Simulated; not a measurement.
# Fe2Si4, a composed functional: a self-consistent calculation at fixed positions

Program: an electronic-structure code (development build), plane waves with its own PAW datasets. The cell is a known structure type with other elements put in, at an estimated volume. It was generated, and needn't be a real material.

## Input

Lengths are in Å, energies in eV and positions fractional. Keys for the starting density, mixing and convergence are left out.

```yaml
crystal:
  lattice:
    - [4.94740481, 0.0, 0.0]
    - [0.0, 5.54521894, 0.0]
    - [0.0, 0.0, 2.71196327]
  atoms:
    - { symbol: Fe, position: [0.0, 0.0, 0.0], spin: 4.0 }
    - { symbol: Fe, position: [0.5, 0.5, 0.5], spin: -4.0 }
    - { symbol: Si, position: [0.1879, 0.355, 0.038] }
    - { symbol: Si, position: [0.8121, 0.645, 0.038] }
    - { symbol: Si, position: [0.3121, 0.855, 0.538] }
    - { symbol: Si, position: [0.6879, 0.145, 0.538] }
kpoints:
  mp_grid: { grid: [4, 3, 7], shift: [0, 0, 0] }
magnetization:
  spin_polarized: true
scf:
  occupations: { method: cold, width: 0.2499 }
hamiltonian:
  pseudopotentials: { kind: paw }
  xc: { exchange: pbe, correlation: pbe, exx: { coeff: 0.44 } }
basis:
  ecutwfc: 420
```

## Result

- Free energy: -11500.8769 eV per cell, -1916.8128 eV per atom (its zero depends on the PAW datasets)
- Energy extrapolated to zero smearing: -11500.8776 eV per cell
- Valence electrons: 48
- k-points at the start of the run: 28
- Spin: collinear
- Total spin moment of the cell: about 0.1 μB

Electrons near each atom are the smooth valence density's integral over a sphere (radii in Å: Fe 1.40, Si 1.40). The spheres may overlap, only waves up to 11 Å⁻¹ are summed, and the values aren't ionic charges. The spin moments are the program's own, from other spheres that don't overlap.

| Atom | Electrons | Spin moment, μB |
|---|---|---|
| Fe 1 | 16.90 | 2.22 |
| Fe 2 | 16.90 | -2.19 |
| Si 3 | 3.93 | 0.03 |
| Si 4 | 3.93 | 0.03 |
| Si 5 | 3.93 | -0.02 |
| Si 6 | 3.93 | -0.02 |

Long-wave Fourier components of the smooth valence density, as its integral over the cell times exp(-iG·r), in electrons:

| h k l | d, Å | Re | Im |
|---|---|---|---|
| 1 1 0 | 3.692 | 23.9 | 0.00 |
| 1 -1 0 | 3.692 | 23.9 | 0.00 |
| 0 2 0 | 2.773 | 21.2 | 0.00 |
| 2 0 0 | 2.474 | 18.7 | 0.00 |
| 0 1 1 | 2.436 | 18.9 | 0.30 |
| 0 1 -1 | 2.436 | 18.9 | -0.30 |
| 1 2 0 | 2.419 | 1.63 | 0.00 |
| 1 -2 0 | 2.419 | -1.63 | 0.00 |
| 1 0 1 | 2.378 | 20.2 | -0.12 |
| 1 0 -1 | 2.378 | 20.2 | 0.13 |
| 2 1 0 | 2.259 | -0.46 | 0.00 |
| 2 -1 0 | 2.259 | 0.46 | 0.00 |
| 1 1 1 | 2.186 | -0.48 | 0.14 |
| 1 1 -1 | 2.186 | -0.45 | -0.14 |

This state isn't known to be the ground state.
